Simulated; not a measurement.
# Cd2S2Pr2, a composed functional: a self-consistent calculation at fixed positions

Program: an electronic-structure code (development build), plane waves with its own PAW datasets. The cell is a known structure type with other elements put in, at an estimated volume. It was generated, and needn't be a real material.

## Input

Lengths are in Å, energies in eV and positions fractional. Keys for the starting density, mixing and convergence are left out.

```yaml
crystal:
  lattice:
    - [4.28590552, 0.0, 0.0]
    - [0.0, 4.28590552, 0.0]
    - [0.0, 0.0, 7.49230417]
  atoms:
    - { symbol: Cd, position: [0.75, 0.25, 0.0] }
    - { symbol: Cd, position: [0.25, 0.75, 0.0] }
    - { symbol: S, position: [0.25, 0.25, 0.6496] }
    - { symbol: S, position: [0.75, 0.75, 0.3504] }
    - { symbol: Pr, position: [0.25, 0.25, 0.23031] }
    - { symbol: Pr, position: [0.75, 0.75, 0.76969] }
kpoints:
  mp_grid: { grid: [4, 4, 3], shift: [0.5, 0.5, 0.5] }
magnetization:
  spin_polarized: false
scf:
  occupations: { method: methfessel_paxton, width: 0.1374 }
  lower_state_search: "off"
hamiltonian:
  pseudopotentials: { kind: paw }
  xc: { exchange: { rpbe: 0.44, rpw86: 0.56 }, correlation: pbe }
basis:
  ecutwfc: 420
```

## Result

- Free energy: -32335.7309 eV per cell, -5389.2885 eV per atom (its zero depends on the PAW datasets)
- Energy extrapolated to zero smearing: -32335.7337 eV per cell
- Valence electrons: 78
- k-points at the start of the run: 6
- Spin: not polarised

Electrons near each atom are the smooth valence density's integral over a sphere (radii in Å: Cd 1.40, S 1.32, Pr 1.40). The spheres may overlap, only waves up to 11 Å⁻¹ are summed, and the values aren't ionic charges.

| Atom | Electrons |
|---|---|
| Cd 1 | 19.17 |
| Cd 2 | 19.17 |
| S 3 | 5.21 |
| S 4 | 5.21 |
| Pr 5 | 10.56 |
| Pr 6 | 10.56 |

Long-wave Fourier components of the smooth valence density, as its integral over the cell times exp(-iG·r), in electrons:

| h k l | d, Å | Re | Im |
|---|---|---|---|
| 0 0 1 | 7.492 | 33.7 | 0.00 |
| 0 0 2 | 3.746 | 14.4 | 0.00 |
| 0 1 1 | 3.720 | -8.53 | 0.00 |
| 0 1 -1 | 3.720 | 8.53 | 0.00 |
| 1 0 1 | 3.720 | -8.53 | 0.00 |
| 1 0 -1 | 3.720 | 8.53 | 0.00 |
| 1 1 0 | 3.031 | 10.3 | 0.00 |
| 1 -1 0 | 3.031 | -10.3 | 0.00 |
| 0 1 2 | 2.821 | -7.16 | 0.00 |
| 0 1 -2 | 2.821 | 7.16 | 0.00 |
| 1 0 2 | 2.821 | -7.16 | 0.00 |
| 1 0 -2 | 2.821 | 7.16 | 0.00 |
| 1 1 1 | 2.809 | 27.1 | 0.00 |
| 1 1 -1 | 2.809 | 27.1 | 0.00 |

This state isn't known to be the ground state.
